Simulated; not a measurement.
# Ni2I4, r2SCAN0: a self-consistent calculation at fixed positions

Program: an electronic-structure code (development build), plane waves with its own PAW datasets. The cell is a known structure type with other elements put in, at an estimated volume. It was generated, and needn't be a real material.

## Input

Lengths are in Å, energies in eV and positions fractional. Keys for the starting density, mixing and convergence are left out.

```yaml
crystal:
  lattice:
    - [6.852213, 0.0, 0.0]
    - [0.0, 6.852213, 0.0]
    - [0.0, 0.0, 4.543389]
  atoms:
    - { symbol: Ni, position: [0.0, 0.0, 0.0], spin: 2.0 }
    - { symbol: Ni, position: [0.5, 0.5, 0.5], spin: -2.0 }
    - { symbol: I, position: [0.302, 0.302, 0.0] }
    - { symbol: I, position: [0.198, 0.802, 0.5] }
    - { symbol: I, position: [0.698, 0.698, 0.0] }
    - { symbol: I, position: [0.802, 0.198, 0.5] }
kpoints:
  mp_grid: { grid: [2, 2, 2], shift: [0, 0, 0] }
magnetization:
  spin_polarized: true
scf:
  occupations: { method: fermi_dirac, width: 0.0209 }
hamiltonian:
  pseudopotentials: { kind: paw }
  xc: r2scan0
basis:
  ecutwfc: 500
```

## Result

The hybrid ran on the mesh above. Its free energy and density were then corrected to a 3×3×4 mesh, by adding the change that an r2SCAN run showed between the two meshes.

- Free energy: -41800.4119 eV per cell, -6966.7353 eV per atom (its zero depends on the PAW datasets)
- Valence electrons: 104
- k-points at the start of the run: 6
- Spin: collinear
- Total spin moment of the cell: about 0.0 μB

Electrons near each atom are the smooth valence density's integral over a sphere (radii in Å: Ni 1.38, I 1.40). The spheres may overlap, only waves up to 11 Å⁻¹ are summed, and the values aren't ionic charges. The spin moments are the program's own, from other spheres that don't overlap.

| Atom | Electrons | Spin moment, μB |
|---|---|---|
| Ni 1 | 16.64 | 1.72 |
| Ni 2 | 16.64 | -1.72 |
| I 3 | 15.07 | -0.04 |
| I 4 | 15.07 | 0.04 |
| I 5 | 15.07 | -0.04 |
| I 6 | 15.07 | 0.04 |

Long-wave Fourier components of the smooth valence density, as the integral over the cell of the density times exp(-iG·r), in electrons:

| h k l | d, Å | Re | Im |
|---|---|---|---|
| 1 1 0 | 4.845 | 36.7 | 0.00 |
| 1 -1 0 | 4.845 | 36.7 | 0.00 |
| 0 1 1 | 3.787 | 13.8 | 0.00 |
| 0 1 -1 | 3.787 | 13.8 | 0.00 |
| 1 0 1 | 3.787 | 13.8 | 0.00 |
| 1 0 -1 | 3.787 | 13.8 | 0.00 |
| 0 2 0 | 3.426 | -7.27 | 0.00 |
| 2 0 0 | 3.426 | -7.27 | 0.00 |
| 1 1 1 | 3.314 | -39.3 | 0.00 |
| 1 1 -1 | 3.314 | -39.3 | 0.00 |
| 1 -1 1 | 3.314 | 39.3 | 0.00 |
| 1 -1 -1 | 3.314 | 39.3 | 0.00 |
| 1 2 0 | 3.064 | 23.7 | 0.00 |
| 1 -2 0 | 3.064 | -23.7 | 0.00 |

This state isn't known to be the ground state. The atoms' spin moments are those before the correction to the finer mesh.
